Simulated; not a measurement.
# CaI2, r2SCAN: a self-consistent calculation at fixed positions

Program: an electronic-structure code (development build), plane waves with its own PAW datasets. The cell matches entry 1010836 of the Crystallography Open Database, at 0.991 times its volume per atom.

## Input

Lengths are in Å, energies in eV and positions fractional. Keys for the starting density, mixing and convergence are left out.

```yaml
crystal:
  lattice:
    - [2.233329, 3.868236, 0.0]
    - [-2.233329, 3.868236, 0.0]
    - [0.0, 0.0, 6.939272]
  atoms:
    - { symbol: Ca, position: [0.0, 0.0, 0.0] }
    - { symbol: I, position: [0.33333, 0.33334, 0.25] }
    - { symbol: I, position: [0.66667, 0.66666, 0.75] }
kpoints:
  mp_grid: { grid: [5, 5, 3], shift: [0.0, 0.0, 0.5] }
magnetization:
  spin_polarized: false
scf:
  occupations: { method: fermi_dirac, width: 0.0236 }
  lower_state_search: "off"
hamiltonian:
  pseudopotentials: { kind: paw }
  xc: r2scan
basis:
  ecutwfc: 500
```

## Result

- Free energy: -16883.2955 eV per cell, -5627.7652 eV per atom (its zero depends on the PAW datasets)
- Energy extrapolated to zero smearing: -16883.2955 eV per cell
- Valence electrons: 44
- k-points at the start of the run: 12
- Spin: not polarised

Electrons near each atom are the smooth valence density's integral over a sphere (radii in Å: Ca 1.40, I 1.40). The spheres may overlap, only waves up to 11 Å⁻¹ are summed, and the values aren't ionic charges.

| Atom | Electrons |
|---|---|
| Ca 1 | 8.36 |
| I 2 | 15.16 |
| I 3 | 15.16 |

Long-wave Fourier components of the smooth valence density, as its integral over the cell times exp(-iG·r), in electrons:

| h k l | d, Å | Re | Im |
|---|---|---|---|
| 0 0 1 | 6.939 | 8.52 | 0.00 |
| 1 0 0 | 3.868 | -5.59 | 0.00 |
| 0 1 0 | 3.868 | -5.59 | 0.00 |
| 1 1 0 | 3.868 | -5.59 | 0.00 |
| 0 0 2 | 3.470 | -16.5 | 0.00 |
| 1 0 1 | 3.379 | -13.3 | 0.00 |
| 1 0 -1 | 3.379 | 25.4 | 0.00 |
| 0 1 1 | 3.379 | -13.3 | 0.00 |
| 0 1 -1 | 3.379 | 25.4 | 0.00 |
| 1 1 1 | 3.379 | 25.4 | 0.00 |
| 1 1 -1 | 3.379 | -13.3 | 0.00 |
| 0 1 2 | 2.583 | 13.5 | 0.00 |
| 0 1 -2 | 2.583 | 13.8 | 0.00 |
| 1 0 2 | 2.583 | 13.5 | 0.00 |

This state isn't known to be the ground state.
